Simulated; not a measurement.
# Sc2GeAu2, r2SCAN: a self-consistent calculation at fixed positions

Program: an electronic-structure code (development build), plane waves with its own PAW datasets. The cell is a crystal's, with a point defect. It was generated, and needn't be a real material.

## Input

Lengths are in Å, energies in eV and positions fractional. Keys for the starting density, mixing and convergence are left out.

```yaml
crystal:
  lattice:
    - [2.111112, 3.661864, -0.003298]
    - [-2.11139, 3.662025, -0.003191]
    - [-0.00017, -0.005953, 6.729059]
  atoms:
    - { symbol: Sc, position: [0.025774, 0.942502, 0.007891] }
    - { symbol: Sc, position: [0.007378, 0.024493, 0.501775] }
    - { symbol: Ge, position: [0.337819, 0.312675, 0.287354] }
    - { symbol: Au, position: [0.356639, 0.348451, 0.697662] }
    - { symbol: Au, position: [0.659987, 0.63193, 0.195408] }
kpoints:
  mp_grid: { grid: [5, 5, 3], shift: [0.0, 0.0, 0.0] }
magnetization:
  spin_polarized: false
scf:
  occupations: { method: fermi_dirac }
  lower_state_search: "off"
hamiltonian:
  pseudopotentials: { kind: paw }
  xc: r2scan
basis:
  ecutwfc: 500
```

## Result

- Free energy: -34913.8791 eV per cell, -6982.7758 eV per atom (its zero depends on the PAW datasets)
- Energy extrapolated to zero smearing: -34913.8360 eV per cell
- Valence electrons: 74
- k-points at the start of the run: 38
- Spin: not polarised

Electrons near each atom are the smooth valence density's integral over a sphere (radii in Å: Sc 1.40, Ge 1.40, Au 1.40). The spheres may overlap, only waves up to 11 Å⁻¹ are summed, and the values aren't ionic charges.

| Atom | Electrons |
|---|---|
| Sc 1 | 9.46 |
| Sc 2 | 9.52 |
| Ge 3 | 13.34 |
| Au 4 | 17.90 |
| Au 5 | 18.23 |

Long-wave Fourier components of the smooth valence density, as its integral over the cell times exp(-iG·r), in electrons:

| h k l | d, Å | Re | Im |
|---|---|---|---|
| 0 0 1 | 6.729 | -2.74 | -12.7 |
| 1 1 0 | 3.662 | 0.58 | 8.60 |
| 0 1 0 | 3.658 | -7.28 | -9.49 |
| 1 0 0 | 3.658 | -7.00 | -9.82 |
| 0 0 2 | 3.365 | -15.6 | -12.2 |
| 1 1 -1 | 3.219 | 16.0 | -12.4 |
| 0 1 -1 | 3.215 | -9.22 | 7.40 |
| 1 0 -1 | 3.215 | -9.26 | 4.16 |
| 1 1 1 | 3.214 | -13.1 | -1.98 |
| 0 1 1 | 3.213 | 9.22 | 16.4 |
| 1 0 1 | 3.212 | 12.0 | 11.7 |
| 1 1 -2 | 2.480 | 22.0 | -6.56 |
| 1 0 -2 | 2.478 | 19.3 | 0.90 |
| 0 1 -2 | 2.477 | 18.9 | 3.40 |

This state isn't known to be the ground state.
